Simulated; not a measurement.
# Pd3Dy2Mg4, r2SCAN: a self-consistent calculation at fixed positions

Program: an electronic-structure code (development build), plane waves with its own PAW datasets. The cell is a crystal's, with a point defect. It was generated, and needn't be a real material.

## Input

Lengths are in Å, energies in eV and positions fractional. Keys for the starting density, mixing and convergence are left out.

```yaml
crystal:
  lattice:
    - [7.312517, 0.011939, -0.026388]
    - [-3.645919, 6.298559, -0.008336]
    - [-0.014216, -0.013393, 3.924876]
  atoms:
    - { symbol: Pd, position: [0.258624, 0.603178, 0.573635] }
    - { symbol: Pd, position: [0.67878, 0.335325, 0.486173] }
    - { symbol: Dy, position: [0.409311, 0.00046, 0.021962] }
    - { symbol: Mg, position: [0.540001, 0.580434, 0.990987] }
    - { symbol: Dy, position: [0.984813, 0.399409, 0.044967] }
    - { symbol: Pd, position: [0.98898, 0.987686, 0.998919] }
    - { symbol: Mg, position: [0.76552, 0.98286, 0.563781] }
    - { symbol: Mg, position: [0.227841, 0.271043, 0.522106] }
    - { symbol: Mg, position: [0.99006, 0.755437, 0.465449] }
kpoints:
  mp_grid: { grid: [3, 3, 5], shift: [0.5, 0.5, 0.5] }
magnetization:
  spin_polarized: false
scf:
  occupations: { method: fermi_dirac, width: 0.0771 }
  lower_state_search: standard
hamiltonian:
  pseudopotentials: { kind: paw }
  xc: r2scan
basis:
  ecutwfc: 500
```

## Result

- Free energy: -49893.4773 eV per cell, -5543.7197 eV per atom (its zero depends on the PAW datasets)
- Energy extrapolated to zero smearing: -49893.2388 eV per cell
- Valence electrons: 134
- k-points at the start of the run: 23
- Spin: not polarised

Electrons near each atom are the smooth valence density's integral over a sphere (radii in Å: Pd 1.40, Dy 1.40, Mg 1.40). The spheres may overlap, only waves up to 11 Å⁻¹ are summed, and the values aren't ionic charges.

| Atom | Electrons |
|---|---|
| Pd 1 | 17.56 |
| Pd 2 | 17.38 |
| Dy 3 | 17.81 |
| Mg 4 | 8.85 |
| Dy 5 | 18.05 |
| Pd 6 | 17.52 |
| Mg 7 | 9.20 |
| Mg 8 | 9.29 |
| Mg 9 | 9.17 |

Long-wave Fourier components of the smooth valence density, as its integral over the cell times exp(-iG·r), in electrons:

| h k l | d, Å | Re | Im |
|---|---|---|---|
| 1 0 0 | 6.335 | 13.5 | -5.41 |
| 1 -1 0 | 6.317 | -11.6 | 3.84 |
| 0 1 0 | 6.304 | -1.47 | -7.97 |
| 0 0 1 | 3.925 | 1.53 | 1.88 |
| 2 -1 0 | 3.656 | 20.4 | 12.5 |
| 1 1 0 | 3.649 | 10.1 | 3.98 |
| 1 -2 0 | 3.639 | 19.0 | -18.9 |
| 1 0 -1 | 3.351 | 0.11 | 0.17 |
| 0 1 -1 | 3.342 | 23.0 | 0.52 |
| 1 -1 -1 | 3.338 | 11.1 | -3.40 |
| 1 -1 1 | 3.329 | -7.98 | 4.99 |
| 1 0 1 | 3.322 | 8.29 | -6.79 |
| 0 1 1 | 3.322 | 13.9 | -0.16 |
| 2 0 0 | 3.167 | 10.1 | 4.62 |

This state isn't known to be the ground state.
